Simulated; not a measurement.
# SnLiMgCl, PBEsol: a self-consistent calculation at fixed positions

Program: an electronic-structure code (development build), plane waves with its own PAW datasets. The cell is a known structure type with other elements put in, then strained and with its atoms displaced. It was generated, and needn't be a real material.

## Input

Lengths are in Å, energies in eV and positions fractional. Keys for the starting density, mixing and convergence are left out.

```yaml
crystal:
  lattice:
    - [-0.087791, 3.279172, 3.377834]
    - [3.405167, -0.006852, 3.296894]
    - [3.498117, 3.291182, -0.099802]
  atoms:
    - { symbol: Sn, position: [0.012718, 0.008276, 0.006937] }
    - { symbol: Li, position: [0.693989, 0.721046, 0.769289] }
    - { symbol: Mg, position: [0.504251, 0.461846, 0.514331] }
    - { symbol: Cl, position: [0.263274, 0.195909, 0.295001] }
kpoints:
  mp_grid: { grid: [5, 5, 5], shift: [0.0, 0.5, 0.5] }
magnetization:
  spin_polarized: false
scf:
  occupations: { method: fermi_dirac }
  lower_state_search: "off"
hamiltonian:
  pseudopotentials: { kind: paw }
  xc: pbesol
basis:
  ecutwfc: 420
```

## Result

- Free energy: -9125.6877 eV per cell, -2281.4219 eV per atom (its zero depends on the PAW datasets)
- Energy extrapolated to zero smearing: -9125.6512 eV per cell
- Valence electrons: 34
- k-points at the start of the run: 63
- Spin: not polarised

Electrons near each atom are the smooth valence density's integral over a sphere (radii in Å: Sn 1.40, Li 1.40, Mg 1.40, Cl 1.28). The spheres may overlap, only waves up to 11 Å⁻¹ are summed, and the values aren't ionic charges.

| Atom | Electrons |
|---|---|
| Sn 1 | 12.22 |
| Li 2 | 2.78 |
| Mg 3 | 8.81 |
| Cl 4 | 6.22 |

Long-wave Fourier components of the smooth valence density, as its integral over the cell times exp(-iG·r), in electrons:

| h k l | d, Å | Re | Im |
|---|---|---|---|
| 0 0 1 | 3.986 | 1.14 | -2.06 |
| 1 0 0 | 3.967 | 0.94 | -3.24 |
| 0 1 0 | 3.849 | 3.31 | -4.66 |
| 1 1 1 | 3.838 | 2.90 | -0.07 |
| 0 1 1 | 3.492 | 10.4 | -0.11 |
| 1 1 0 | 3.384 | 10.5 | -1.67 |
| 1 0 1 | 3.289 | 10.4 | -0.95 |
| 1 0 -1 | 2.496 | 17.2 | 1.44 |
| 1 1 2 | 2.396 | 16.5 | -1.50 |
| 1 -1 0 | 2.393 | 16.1 | -2.58 |
| 1 2 1 | 2.369 | 15.6 | 2.44 |
| 0 1 -1 | 2.365 | 15.6 | 3.85 |
| 2 1 1 | 2.352 | 15.8 | -0.13 |
| 0 1 2 | 2.120 | -0.06 | -0.98 |

This state isn't known to be the ground state.
